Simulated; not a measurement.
# O8CdRu4, r2SCAN: a self-consistent calculation at fixed positions

Program: an electronic-structure code (development build), plane waves with its own PAW datasets. The cell is a known structure type with other elements put in, at an estimated volume. It was generated, and needn't be a real material.

## Input

Lengths are in Å, energies in eV and positions fractional. Keys for the starting density, mixing and convergence are left out.

```yaml
crystal:
  lattice:
    - [0.0, 0.0, 3.074582]
    - [4.859648, -4.859648, 1.537291]
    - [4.859648, 4.859648, -1.537291]
  atoms:
    - { symbol: O, position: [0.1578, 0.388, 0.7036] }
    - { symbol: O, position: [0.5458, 0.2964, 0.388] }
    - { symbol: O, position: [0.8422, 0.612, 0.2964] }
    - { symbol: O, position: [0.4542, 0.7036, 0.612] }
    - { symbol: Cd, position: [0.5, 0.0, 0.0] }
    - { symbol: Ru, position: [0.1677, 0.1825, 0.5179] }
    - { symbol: Ru, position: [0.3502, 0.4821, 0.1825] }
    - { symbol: Ru, position: [0.8323, 0.8175, 0.4821] }
    - { symbol: Ru, position: [0.6498, 0.5179, 0.8175] }
    - { symbol: O, position: [0.1985, 0.9493, 0.3463] }
    - { symbol: O, position: [0.1478, 0.6537, 0.9493] }
    - { symbol: O, position: [0.8015, 0.0507, 0.6537] }
    - { symbol: O, position: [0.8522, 0.3463, 0.0507] }
kpoints:
  mp_grid: { grid: [6, 3, 3], shift: [0.0, 0.5, 0.5] }
magnetization:
  spin_polarized: false
scf:
  occupations: { method: fermi_dirac }
  lower_state_search: "off"
hamiltonian:
  pseudopotentials: { kind: paw }
  xc: r2scan
basis:
  ecutwfc: 500
```

## Result

- Free energy: -36371.8050 eV per cell, -2797.8312 eV per atom (its zero depends on the PAW datasets)
- Energy extrapolated to zero smearing: -36371.6968 eV per cell
- Valence electrons: 132
- k-points at the start of the run: 28
- Spin: not polarised

Electrons near each atom are the smooth valence density's integral over a sphere (radii in Å: O 0.95, Cd 1.40, Ru 1.40). The spheres may overlap, only waves up to 11 Å⁻¹ are summed, and the values aren't ionic charges.

| Atom | Electrons |
|---|---|
| O 1 | 5.82 |
| O 2 | 5.82 |
| O 3 | 5.82 |
| O 4 | 5.82 |
| Cd 5 | 18.43 |
| Ru 6 | 16.00 |
| Ru 7 | 16.00 |
| Ru 8 | 16.00 |
| Ru 9 | 16.00 |
| O 10 | 5.76 |
| O 11 | 5.76 |
| O 12 | 5.76 |
| O 13 | 5.76 |

Long-wave Fourier components of the smooth valence density, as its integral over the cell times exp(-iG·r), in electrons:

| h k l | d, Å | Re | Im |
|---|---|---|---|
| 0 0 1 | 6.873 | -5.94 | 0.00 |
| 0 1 0 | 6.873 | -5.94 | 0.00 |
| 0 1 1 | 4.860 | -11.0 | 0.00 |
| 0 1 -1 | 4.860 | -11.0 | 0.00 |
| 0 0 2 | 3.436 | 19.1 | 0.00 |
| 0 2 0 | 3.436 | 19.1 | 0.00 |
| 0 1 2 | 3.074 | 24.9 | 0.00 |
| 0 1 -2 | 3.074 | 39.7 | 0.00 |
| 0 2 1 | 3.074 | 39.7 | 0.00 |
| 0 2 -1 | 3.074 | 24.9 | 0.00 |
| 1 0 0 | 2.931 | -10.4 | 0.00 |
| 1 0 -1 | 2.931 | -10.4 | 0.00 |
| 1 1 0 | 2.931 | -10.4 | 0.00 |
| 1 1 -1 | 2.931 | -10.4 | 0.00 |

This state isn't known to be the ground state.
